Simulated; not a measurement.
# In2Au4Tm2, PBE +U: a self-consistent calculation at fixed positions

Program: an electronic-structure code (development build), plane waves with its own PAW datasets. The cell is a known structure type with other elements put in, at an estimated volume. It was generated, and needn't be a real material.

## Input

Lengths are in Å, energies in eV and positions fractional. Keys for the starting density, mixing and convergence are left out.

```yaml
crystal:
  lattice:
    - [3.40334186, 3.40334186, 6.80668373]
    - [-3.40334186, 3.40334186, 0.0]
    - [3.40334186, 3.40334186, 0.0]
  atoms:
    - { symbol: In, position: [0.0, 0.0, 0.0] }
    - { symbol: In, position: [0.5, 0.5, 0.0] }
    - { symbol: Au, position: [0.25, 0.0, 0.25] }
    - { symbol: Au, position: [0.75, 0.5, 0.25] }
    - { symbol: Au, position: [0.25, 0.5, 0.75] }
    - { symbol: Au, position: [0.75, 0.0, 0.75] }
    - { symbol: Tm, position: [0.0, 0.5, 0.5], spin: 2.0 }
    - { symbol: Tm, position: [0.5, 0.0, 0.5], spin: -2.0 }
kpoints:
  mp_grid: { grid: [3, 4, 5], shift: [0.0, 0.0, 0.5] }
magnetization:
  spin_polarized: true
scf:
  occupations: { method: fermi_dirac, width: 0.0101 }
hamiltonian:
  pseudopotentials: { kind: paw }
  xc: pbe
  hubbard:
    projectors: all-electron-ortho-atomic
    sites: [{ species: Tm, l: f, u_eff: 4.47 }]
basis:
  ecutwfc: 420
```

## Result

- Free energy: -89619.5442 eV per cell, -11202.4430 eV per atom (its zero depends on the PAW datasets)
- Energy extrapolated to zero smearing: -89619.5436 eV per cell
- Valence electrons: 148
- k-points at the start of the run: 31 (the crystal's symmetry wasn't imposed)
- Spin: collinear
- Total spin moment of the cell: about 0.0 μB

Electrons near each atom are the smooth valence density's integral over a sphere (radii in Å: In 1.40, Au 1.40, Tm 1.40). The spheres may overlap, only waves up to 11 Å⁻¹ are summed, and the values aren't ionic charges. The spin moments are the program's own, from other spheres that don't overlap.

| Atom | Electrons | Spin moment, μB |
|---|---|---|
| In 1 | 11.50 | 0.00 |
| In 2 | 11.50 | 0.00 |
| Au 3 | 17.90 | 0.00 |
| Au 4 | 17.90 | 0.00 |
| Au 5 | 17.90 | 0.00 |
| Au 6 | 17.90 | 0.00 |
| Tm 7 | 21.11 | 1.08 |
| Tm 8 | 21.11 | -1.08 |

Long-wave Fourier components of the smooth valence density, as its integral over the cell times exp(-iG·r), in electrons:

| h k l | d, Å | Re | Im |
|---|---|---|---|
| 0 0 1 | 3.930 | -17.7 | 0.00 |
| 1 1 0 | 3.930 | -17.7 | 0.00 |
| 1 -1 0 | 3.930 | -17.7 | 0.00 |
| 2 0 1 | 3.930 | -17.7 | 0.00 |
| 2 0 0 | 3.403 | -1.25 | 0.00 |
| 1 1 1 | 3.403 | -1.28 | 0.00 |
| 1 -1 1 | 3.403 | -1.27 | 0.00 |
| 1 1 -1 | 2.406 | 76.4 | 0.00 |
| 1 -1 -1 | 2.406 | 76.4 | 0.00 |
| 3 1 1 | 2.406 | 76.4 | 0.00 |
| 3 -1 1 | 2.406 | 76.4 | 0.00 |
| 0 2 0 | 2.406 | 76.4 | 0.00 |
| 2 0 2 | 2.406 | 76.4 | 0.00 |
| 2 0 -1 | 2.052 | -14.2 | 0.00 |

This state isn't known to be the ground state. An open f shell has many self-consistent states, and a run often ends in a higher one.
